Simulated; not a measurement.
# TbHg, PBE +U: a self-consistent calculation at fixed positions

Program: an electronic-structure code (development build), plane waves with its own PAW datasets. The cell is strained, with displaced atoms. It was generated, and needn't be a real material.

## Input

Lengths are in Å, energies in eV and positions fractional. Keys for the starting density, mixing and convergence are left out.

```yaml
crystal:
  lattice:
    - [3.799691, 0.003237, 0.083743]
    - [0.003237, 3.695242, 0.048567]
    - [0.083743, 0.048567, 3.833198]
  atoms:
    - { symbol: Tb, position: [0.478295, 0.485362, 0.503217] }
    - { symbol: Hg, position: [0.952215, 0.990808, 0.052143] }
kpoints:
  mp_grid: { grid: [5, 5, 5], shift: [0.5, 0.5, 0.5] }
magnetization:
  spin_polarized: true
scf:
  occupations: { method: fermi_dirac }
hamiltonian:
  pseudopotentials: { kind: paw }
  xc: pbe
  hubbard:
    projectors: all-electron-ortho-atomic
    sites: [{ species: Tb, l: f, u_eff: 5.72 }]
basis:
  ecutwfc: 420
```

## Result

- Free energy: -23757.7858 eV per cell, -11878.8929 eV per atom (its zero depends on the PAW datasets)
- Energy extrapolated to zero smearing: -23757.7586 eV per cell
- Valence electrons: 39
- k-points at the start of the run: 63
- Spin: collinear
- Total spin moment of the cell: about 6.6 μB

Electrons near each atom are the smooth valence density's integral over a sphere (radii in Å: Tb 1.40, Hg 1.40). The spheres may overlap, only waves up to 11 Å⁻¹ are summed, and the values aren't ionic charges. The spin moments are the program's own, from other spheres that don't overlap.

| Atom | Electrons | Spin moment, μB |
|---|---|---|
| Tb 1 | 16.64 | 6.25 |
| Hg 2 | 18.65 | 0.02 |

Eigenvalues of the Hubbard occupation matrices (spin up; spin down):

- Tb 1 4f: 1.00 1.00 1.00 1.00 1.00 1.00 1.00; 0.00 0.00 0.00 0.00 0.00 0.00 1.00

Long-wave Fourier components of the smooth valence density, as its integral over the cell times exp(-iG·r), in electrons:

| h k l | d, Å | Re | Im |
|---|---|---|---|
| 0 0 1 | 3.829 | 0.57 | -4.52 |
| 1 0 0 | 3.797 | 0.82 | 2.56 |
| 0 1 0 | 3.694 | 1.39 | -0.37 |
| 1 0 1 | 2.757 | 22.1 | 0.92 |
| 0 1 1 | 2.694 | 21.3 | -2.27 |
| 1 1 0 | 2.649 | 20.4 | 6.23 |
| 1 -1 0 | 2.647 | 21.0 | 3.12 |
| 1 0 -1 | 2.639 | 19.1 | 8.10 |
| 0 1 -1 | 2.625 | 20.3 | 5.28 |
| 1 1 1 | 2.230 | 0.47 | -1.53 |
| 1 -1 1 | 2.190 | 0.21 | -0.95 |
| 1 -1 -1 | 2.165 | -1.15 | 4.12 |
| 1 1 -1 | 2.130 | -1.49 | 3.31 |
| 0 0 2 | 1.915 | 12.8 | -4.68 |

This state isn't known to be the ground state. An open f shell has many self-consistent states, and a run often ends in a higher one.
